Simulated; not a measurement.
# LaBi2As4I, PBEsol with spin-orbit coupling: a self-consistent calculation at fixed positions

Program: an electronic-structure code (development build), plane waves with its own PAW datasets. The cell is a known structure type with other elements put in, at an estimated volume. It was generated, and needn't be a real material.

## Input

Lengths are in Å, energies in eV and positions fractional. Keys for the starting density, mixing and convergence are left out.

```yaml
crystal:
  lattice:
    - [4.37845, 0.0, 0.0]
    - [0.0, 4.37845, 0.0]
    - [0.0, 0.0, 10.566937]
  atoms:
    - { symbol: La, position: [0.0, 0.0, 0.0] }
    - { symbol: Bi, position: [0.5, 0.5, 0.7344] }
    - { symbol: Bi, position: [0.5, 0.5, 0.2656] }
    - { symbol: As, position: [0.5, 0.0, 0.847] }
    - { symbol: As, position: [0.0, 0.5, 0.847] }
    - { symbol: As, position: [0.5, 0.0, 0.153] }
    - { symbol: As, position: [0.0, 0.5, 0.153] }
    - { symbol: I, position: [0.0, 0.0, 0.5] }
kpoints:
  mp_grid: { grid: [4, 4, 2], shift: [0.0, 0.0, 0.0] }
magnetization:
  noncollinear: true
  spin_orbit: true
scf:
  occupations: { method: fermi_dirac }
hamiltonian:
  pseudopotentials: { kind: paw_fr }
  xc: pbesol
basis:
  ecutwfc: 420
```

## Result

- Free energy: -57414.5060 eV per cell, -7176.8132 eV per atom (its zero depends on the PAW datasets)
- Energy extrapolated to zero smearing: -57414.4262 eV per cell
- Valence electrons: 118
- k-points at the start of the run: 12
- Spin: spinor wavefunctions, with every site's spin moment under 0.01 μB

Electrons near each atom are the smooth valence density's integral over a sphere (radii in Å: La 1.40, Bi 1.40, As 1.40, I 1.40). The spheres may overlap, only waves up to 11 Å⁻¹ are summed, and the values aren't ionic charges.

| Atom | Electrons |
|---|---|
| La 1 | 8.75 |
| Bi 2 | 13.18 |
| Bi 3 | 13.18 |
| As 4 | 14.47 |
| As 5 | 14.47 |
| As 6 | 14.47 |
| As 7 | 14.47 |
| I 8 | 15.04 |

Long-wave Fourier components of the smooth valence density, as its integral over the cell times exp(-iG·r), in electrons:

| h k l | d, Å | Re | Im |
|---|---|---|---|
| 0 0 1 | 10.567 | 24.0 | 0.00 |
| 0 0 2 | 5.284 | -19.0 | 0.00 |
| 0 1 0 | 4.378 | -1.59 | 0.00 |
| 1 0 0 | 4.378 | -1.59 | 0.00 |
| 0 1 1 | 4.045 | -4.36 | 0.00 |
| 0 1 -1 | 4.045 | -4.36 | 0.00 |
| 1 0 1 | 4.045 | -4.36 | 0.00 |
| 1 0 -1 | 4.045 | -4.36 | 0.00 |
| 0 0 3 | 3.522 | -43.9 | 0.00 |
| 0 1 2 | 3.371 | 33.3 | 0.00 |
| 0 1 -2 | 3.371 | 33.3 | 0.00 |
| 1 0 2 | 3.371 | 33.3 | 0.00 |
| 1 0 -2 | 3.371 | 33.3 | 0.00 |
| 1 1 0 | 3.096 | -10.2 | 0.00 |

This state isn't known to be the ground state.
